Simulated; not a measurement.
# Zn18O18, PBE +U: a self-consistent calculation at fixed positions

Program: an electronic-structure code (development build), plane waves with its own PAW datasets. The cell is a crystal's, with a point defect. It was generated, and needn't be a real material.

## Input

Lengths are in Å, energies in eV and positions fractional. Keys for the starting density, mixing and convergence are left out.

```yaml
crystal:
  lattice:
    - [9.71192347, 0.0, 0.0]
    - [-4.85596173, 8.41077244, 0.0]
    - [0.0, 0.0, 5.22825213]
  atoms:
    - { symbol: Zn, position: [0.111111111, 0.888888889, 0.0] }
    - { symbol: Zn, position: [0.111111111, 0.222222222, 0.0] }
    - { symbol: Zn, position: [0.12538953, 0.562694765, 0.007774599] }
    - { symbol: Zn, position: [0.444444444, 0.888888889, 0.0] }
    - { symbol: Zn, position: [0.444444444, 0.222222222, 0.0] }
    - { symbol: Zn, position: [0.444444444, 0.555555556, 0.0] }
    - { symbol: Zn, position: [0.777777778, 0.888888889, 0.0] }
    - { symbol: Zn, position: [0.770638568, 0.207943803, 0.007774599] }
    - { symbol: Zn, position: [0.770638568, 0.562694765, 0.007774599] }
    - { symbol: Zn, position: [0.222222222, 0.777777778, 0.5] }
    - { symbol: Zn, position: [0.222222222, 0.111111111, 0.5] }
    - { symbol: Zn, position: [0.222222222, 0.444444444, 0.5] }
    - { symbol: Zn, position: [0.555555556, 0.777777778, 0.5] }
    - { symbol: Zn, position: [0.555555556, 0.111111111, 0.5] }
    - { symbol: Zn, position: [0.555555556, 0.444444444, 0.5] }
    - { symbol: Zn, position: [0.888888889, 0.777777778, 0.5] }
    - { symbol: Zn, position: [0.888888889, 0.111111111, 0.5] }
    - { symbol: Zn, position: [0.888888889, 0.444444444, 0.475750018] }
    - { symbol: O, position: [0.111111111, 0.888888889, 0.379] }
    - { symbol: O, position: [0.111111111, 0.222222222, 0.379] }
    - { symbol: O, position: [0.111111111, 0.555555556, 0.379] }
    - { symbol: O, position: [0.444444444, 0.888888889, 0.379] }
    - { symbol: O, position: [0.444444444, 0.222222222, 0.379] }
    - { symbol: O, position: [0.444444444, 0.555555556, 0.379] }
    - { symbol: O, position: [0.777777778, 0.888888889, 0.379] }
    - { symbol: O, position: [0.777777778, 0.222222222, 0.379] }
    - { symbol: O, position: [0.777777778, 0.555555556, 0.379] }
    - { symbol: O, position: [0.222222222, 0.777777778, 0.879] }
    - { symbol: O, position: [0.222222222, 0.111111111, 0.879] }
    - { symbol: O, position: [0.222222222, 0.444444444, 0.879] }
    - { symbol: O, position: [0.555555556, 0.777777778, 0.879] }
    - { symbol: O, position: [0.555555556, 0.111111111, 0.879] }
    - { symbol: O, position: [0.555555556, 0.444444444, 0.879] }
    - { symbol: O, position: [0.888888889, 0.777777778, 0.879] }
    - { symbol: O, position: [0.888888889, 0.111111111, 0.879] }
    - { symbol: O, position: [0.888888889, 0.444444444, 0.879], spin: 1.0 }
kpoints:
  mp_grid: { grid: [2, 2, 4], shift: [0.0, 0.0, 0.0] }
magnetization:
  spin_polarized: true
scf:
  occupations: { method: fermi_dirac, width: 0.0464 }
hamiltonian:
  pseudopotentials: { kind: paw }
  xc: pbe
  hubbard:
    projectors: all-electron-ortho-atomic
    sites: [{ species: O, l: p, u_eff: 5.85 }]
basis:
  ecutwfc: 420
total_charge: 1
```

## Result

- Free energy: -69941.5114 eV per cell, -1942.8198 eV per atom (its zero depends on the PAW datasets)
- Energy extrapolated to zero smearing: -69941.4825 eV per cell
- Valence electrons: 323
- k-points at the start of the run: 12 (the crystal's symmetry wasn't imposed)
- Spin: collinear, with every site's spin moment under 0.01 μB

Electrons near each atom are the smooth valence density's integral over a sphere (radii in Å: Zn 1.40, O 0.95). The spheres may overlap, only waves up to 11 Å⁻¹ are summed, and the values aren't ionic charges.

| Atom | Electrons |
|---|---|
| Zn 1 | 11.77 |
| Zn 2 | 11.77 |
| Zn 3 | 11.79 |
| Zn 4 | 11.78 |
| Zn 5 | 11.77 |
| Zn 6 | 11.78 |
| Zn 7 | 11.78 |
| Zn 8 | 11.79 |
| Zn 9 | 11.79 |
| Zn 10 | 11.77 |
| Zn 11 | 11.78 |
| Zn 12 | 11.77 |
| Zn 13 | 11.77 |
| Zn 14 | 11.77 |
| Zn 15 | 11.77 |
| Zn 16 | 11.77 |
| Zn 17 | 11.77 |
| Zn 18 | 11.78 |
| O 19 | 5.79 |
| O 20 | 5.79 |
| O 21 | 5.80 |
| O 22 | 5.79 |
| O 23 | 5.79 |
| O 24 | 5.79 |
| O 25 | 5.79 |
| O 26 | 5.80 |
| O 27 | 5.80 |
| O 28 | 5.79 |
| O 29 | 5.79 |
| O 30 | 5.79 |
| O 31 | 5.78 |
| O 32 | 5.79 |
| O 33 | 5.79 |
| O 34 | 5.79 |
| O 35 | 5.79 |
| O 36 | 5.68 |

Long-wave Fourier components of the smooth valence density, as its integral over the cell times exp(-iG·r), in electrons:

| h k l | d, Å | Re | Im |
|---|---|---|---|
| 1 0 0 | 8.411 | -1.65 | -0.57 |
| 1 -1 0 | 8.411 | 1.32 | 1.14 |
| 0 1 0 | 8.411 | 1.32 | 1.14 |
| 0 0 1 | 5.228 | 0.11 | -3.03 |
| 2 -1 0 | 4.856 | 1.10 | 1.91 |
| 1 1 0 | 4.856 | 1.10 | 1.91 |
| 1 -2 0 | 4.856 | -2.20 | 0.00 |
| 1 0 1 | 4.440 | 0.18 | -2.01 |
| 1 0 -1 | 4.440 | -2.91 | 1.14 |
| 1 -1 1 | 4.440 | 0.46 | 3.09 |
| 1 -1 -1 | 4.440 | 1.66 | -1.16 |
| 0 1 1 | 4.440 | 0.46 | 3.09 |
| 0 1 -1 | 4.440 | 1.66 | -1.16 |
| 2 0 0 | 4.205 | -2.22 | -1.77 |

This state isn't known to be the ground state.
